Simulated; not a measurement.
# Pd2LaSi2, PBEsol: a self-consistent calculation at fixed positions

Program: an electronic-structure code (development build), plane waves with its own PAW datasets. The cell is a known structure type with other elements put in, at an estimated volume. It was generated, and needn't be a real material.

## Input

Lengths are in Å, energies in eV and positions fractional. Keys for the starting density, mixing and convergence are left out.

```yaml
crystal:
  lattice:
    - [0.0, 4.32069698, 0.0]
    - [4.32069698, 0.0, 0.0]
    - [2.16034798, 2.16034798, -5.06449769]
  atoms:
    - { symbol: Pd, position: [0.75, 0.25, 0.5] }
    - { symbol: Pd, position: [0.25, 0.75, 0.5] }
    - { symbol: La, position: [0.0, 0.0, 0.0] }
    - { symbol: Si, position: [0.375, 0.375, 0.25] }
    - { symbol: Si, position: [0.625, 0.625, 0.75] }
kpoints:
  mp_grid: { grid: [5, 5, 4], shift: [0.0, 0.0, 0.5] }
magnetization:
  spin_polarized: false
scf:
  occupations: { method: fermi_dirac }
  lower_state_search: "off"
hamiltonian:
  pseudopotentials: { kind: paw }
  xc: pbesol
basis:
  ecutwfc: 420
```

## Result

- Free energy: -21222.3876 eV per cell, -4244.4775 eV per atom (its zero depends on the PAW datasets)
- Energy extrapolated to zero smearing: -21222.3419 eV per cell
- Valence electrons: 55
- k-points at the start of the run: 30
- Spin: not polarised

Electrons near each atom are the smooth valence density's integral over a sphere (radii in Å: Pd 1.40, La 1.40, Si 1.40). The spheres may overlap, only waves up to 11 Å⁻¹ are summed, and the values aren't ionic charges.

| Atom | Electrons |
|---|---|
| Pd 1 | 17.45 |
| Pd 2 | 17.45 |
| La 3 | 8.18 |
| Si 4 | 3.47 |
| Si 5 | 3.47 |

Long-wave Fourier components of the smooth valence density, as its integral over the cell times exp(-iG·r), in electrons:

| h k l | d, Å | Re | Im |
|---|---|---|---|
| 0 0 1 | 5.064 | -23.2 | 0.00 |
| 0 1 0 | 3.974 | 3.16 | 0.00 |
| 1 0 0 | 3.974 | 3.16 | 0.00 |
| 0 1 1 | 3.974 | 3.16 | 0.00 |
| 1 0 1 | 3.974 | 3.16 | 0.00 |
| 1 1 1 | 3.055 | -17.4 | 0.00 |
| 1 -1 0 | 3.055 | -17.4 | 0.00 |
| 0 1 -1 | 2.660 | 4.10 | 0.00 |
| 1 0 -1 | 2.660 | 4.10 | 0.00 |
| 0 1 2 | 2.660 | 4.10 | 0.00 |
| 1 0 2 | 2.660 | 4.10 | 0.00 |
| 1 1 0 | 2.616 | 23.6 | 0.00 |
| 1 1 2 | 2.616 | 23.6 | 0.00 |
| 1 -1 1 | 2.616 | 23.6 | 0.00 |

This state isn't known to be the ground state.
